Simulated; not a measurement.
# Sn4O8, PBE with spin-orbit coupling: a self-consistent calculation at fixed positions

Program: an electronic-structure code (development build), plane waves with its own PAW datasets. The cell is a known structure type with other elements put in, at an estimated volume. It was generated, and needn't be a real material.

## Input

Lengths are in Å, energies in eV and positions fractional. Keys for the starting density, mixing and convergence are left out.

```yaml
crystal:
  lattice:
    - [5.45986, 0.0, 0.0]
    - [0.0, 6.406543, 0.0]
    - [0.0, 0.0, 5.222934]
  atoms:
    - { symbol: Sn, position: [0.0, 0.11, 0.25] }
    - { symbol: Sn, position: [0.5, 0.39, 0.75] }
    - { symbol: Sn, position: [0.0, 0.89, 0.75] }
    - { symbol: Sn, position: [0.5, 0.61, 0.25] }
    - { symbol: O, position: [0.25, 0.36, 0.125] }
    - { symbol: O, position: [0.25, 0.14, 0.625] }
    - { symbol: O, position: [0.75, 0.14, 0.875] }
    - { symbol: O, position: [0.75, 0.36, 0.375] }
    - { symbol: O, position: [0.75, 0.64, 0.875] }
    - { symbol: O, position: [0.75, 0.86, 0.375] }
    - { symbol: O, position: [0.25, 0.86, 0.125] }
    - { symbol: O, position: [0.25, 0.64, 0.625] }
kpoints:
  mp_grid: { grid: [4, 3, 4], shift: [0.0, 0.0, 0.0] }
magnetization:
  noncollinear: true
  spin_orbit: true
scf:
  occupations: { method: fermi_dirac }
hamiltonian:
  pseudopotentials: { kind: paw_fr }
  xc: pbe
basis:
  ecutwfc: 420
```

## Result

- Free energy: -28636.2544 eV per cell, -2386.3545 eV per atom (its zero depends on the PAW datasets)
- Energy extrapolated to zero smearing: -28636.2117 eV per cell
- Valence electrons: 104
- k-points at the start of the run: 18
- Spin: spinor wavefunctions, with every site's spin moment under 0.01 μB

Electrons near each atom are the smooth valence density's integral over a sphere (radii in Å: Sn 1.40, O 0.95). The spheres may overlap, only waves up to 11 Å⁻¹ are summed, and the values aren't ionic charges.

| Atom | Electrons |
|---|---|
| Sn 1 | 12.07 |
| Sn 2 | 12.07 |
| Sn 3 | 12.07 |
| Sn 4 | 12.07 |
| O 5 | 5.53 |
| O 6 | 5.53 |
| O 7 | 5.53 |
| O 8 | 5.53 |
| O 9 | 5.53 |
| O 10 | 5.53 |
| O 11 | 5.53 |
| O 12 | 5.53 |

Long-wave Fourier components of the smooth valence density, as its integral over the cell times exp(-iG·r), in electrons:

| h k l | d, Å | Re | Im |
|---|---|---|---|
| 1 1 0 | 4.155 | 30.4 | 0.00 |
| 1 -1 0 | 4.155 | 30.4 | 0.00 |
| 1 1 1 | 3.252 | -21.4 | 0.00 |
| 1 1 -1 | 3.252 | 21.4 | 0.00 |
| 1 -1 1 | 3.252 | 21.4 | 0.00 |
| 1 -1 -1 | 3.252 | -21.4 | 0.00 |
| 0 2 0 | 3.203 | -0.39 | 0.00 |
| 0 2 1 | 2.731 | -6.05 | 0.00 |
| 0 2 -1 | 2.731 | 6.05 | 0.00 |
| 2 0 0 | 2.730 | -3.54 | 0.00 |
| 0 0 2 | 2.611 | -28.5 | 0.00 |
| 1 2 1 | 2.442 | 21.0 | 0.00 |
| 1 2 -1 | 2.442 | 21.0 | 0.00 |
| 1 -2 1 | 2.442 | -21.0 | 0.00 |

This state isn't known to be the ground state.
